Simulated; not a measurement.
# KCaCu4O8, PBE +U: a self-consistent calculation at fixed positions

Program: an electronic-structure code (development build), plane waves with its own PAW datasets. The cell is a known structure type with other elements put in, at an estimated volume. It was generated, and needn't be a real material.

## Input

Lengths are in Å, energies in eV and positions fractional. Keys for the starting density, mixing and convergence are left out.

```yaml
crystal:
  lattice:
    - [5.51815974, 0.0, 0.0]
    - [-2.75907936, 4.77886712, 0.0]
    - [0.0, 0.0, 7.86136207]
  atoms:
    - { symbol: K, position: [0.0, 0.0, 0.0] }
    - { symbol: Ca, position: [0.0, 0.0, 0.5] }
    - { symbol: Cu, position: [0.3333, 0.6667, 0.2364], spin: 1.0 }
    - { symbol: Cu, position: [0.3333, 0.6667, 0.7636], spin: 1.0 }
    - { symbol: Cu, position: [0.6667, 0.3333, 0.7636], spin: 1.0 }
    - { symbol: Cu, position: [0.6667, 0.3333, 0.2364], spin: 1.0 }
    - { symbol: O, position: [0.3333, 0.6667, 0.0] }
    - { symbol: O, position: [0.6667, 0.3333, 0.0] }
    - { symbol: O, position: [0.3297, 0.0, 0.3092] }
    - { symbol: O, position: [0.0, 0.3297, 0.3092] }
    - { symbol: O, position: [0.6703, 0.6703, 0.3092] }
    - { symbol: O, position: [0.0, 0.6703, 0.6908] }
    - { symbol: O, position: [0.6703, 0.0, 0.6908] }
    - { symbol: O, position: [0.3297, 0.3297, 0.6908] }
kpoints:
  mp_grid: { grid: [4, 4, 3], shift: [0.0, 0.0, 0.5] }
magnetization:
  spin_polarized: true
scf:
  occupations: { method: fermi_dirac }
hamiltonian:
  pseudopotentials: { kind: paw }
  xc: pbe
  hubbard:
    projectors: all-electron-ortho-atomic
    sites: [{ species: Cu, l: d, u_eff: 2.88 }]
basis:
  ecutwfc: 420
```

## Result

- Free energy: -34381.2222 eV per cell, -2455.8016 eV per atom (its zero depends on the PAW datasets)
- Energy extrapolated to zero smearing: -34381.0454 eV per cell
- Valence electrons: 143
- k-points at the start of the run: 17
- Spin: collinear
- Total spin moment of the cell: about 8.2 μB

Electrons near each atom are the smooth valence density's integral over a sphere (radii in Å: K 1.40, Ca 1.40, Cu 1.40, O 0.95). The spheres may overlap, only waves up to 11 Å⁻¹ are summed, and the values aren't ionic charges. The spin moments are the program's own, from other spheres that don't overlap.

| Atom | Electrons | Spin moment, μB |
|---|---|---|
| K 1 | 7.86 | 0.00 |
| Ca 2 | 8.60 | 0.02 |
| Cu 3 | 19.14 | 0.72 |
| Cu 4 | 19.14 | 0.72 |
| Cu 5 | 19.14 | 0.72 |
| Cu 6 | 19.14 | 0.72 |
| O 7 | 5.50 | 0.68 |
| O 8 | 5.50 | 0.68 |
| O 9 | 5.52 | 0.54 |
| O 10 | 5.52 | 0.54 |
| O 11 | 5.52 | 0.54 |
| O 12 | 5.52 | 0.54 |
| O 13 | 5.52 | 0.54 |
| O 14 | 5.52 | 0.54 |

Long-wave Fourier components of the smooth valence density, as its integral over the cell times exp(-iG·r), in electrons:

| h k l | d, Å | Re | Im |
|---|---|---|---|
| 0 0 1 | 7.861 | 4.21 | 0.00 |
| 0 1 0 | 4.779 | -24.0 | 0.00 |
| 1 0 0 | 4.779 | -24.0 | 0.00 |
| 1 -1 0 | 4.779 | -24.0 | 0.00 |
| 0 1 1 | 4.084 | -8.67 | 0.00 |
| 0 1 -1 | 4.084 | -8.67 | 0.00 |
| 1 0 1 | 4.084 | -8.67 | 0.00 |
| 1 0 -1 | 4.084 | -8.67 | 0.00 |
| 1 -1 1 | 4.084 | -8.68 | 0.00 |
| 1 -1 -1 | 4.084 | -8.68 | 0.00 |
| 0 0 2 | 3.931 | -61.9 | 0.00 |
| 0 1 2 | 3.036 | 34.5 | 0.00 |
| 0 1 -2 | 3.036 | 34.5 | 0.00 |
| 1 0 2 | 3.036 | 34.5 | 0.00 |

This state isn't known to be the ground state.
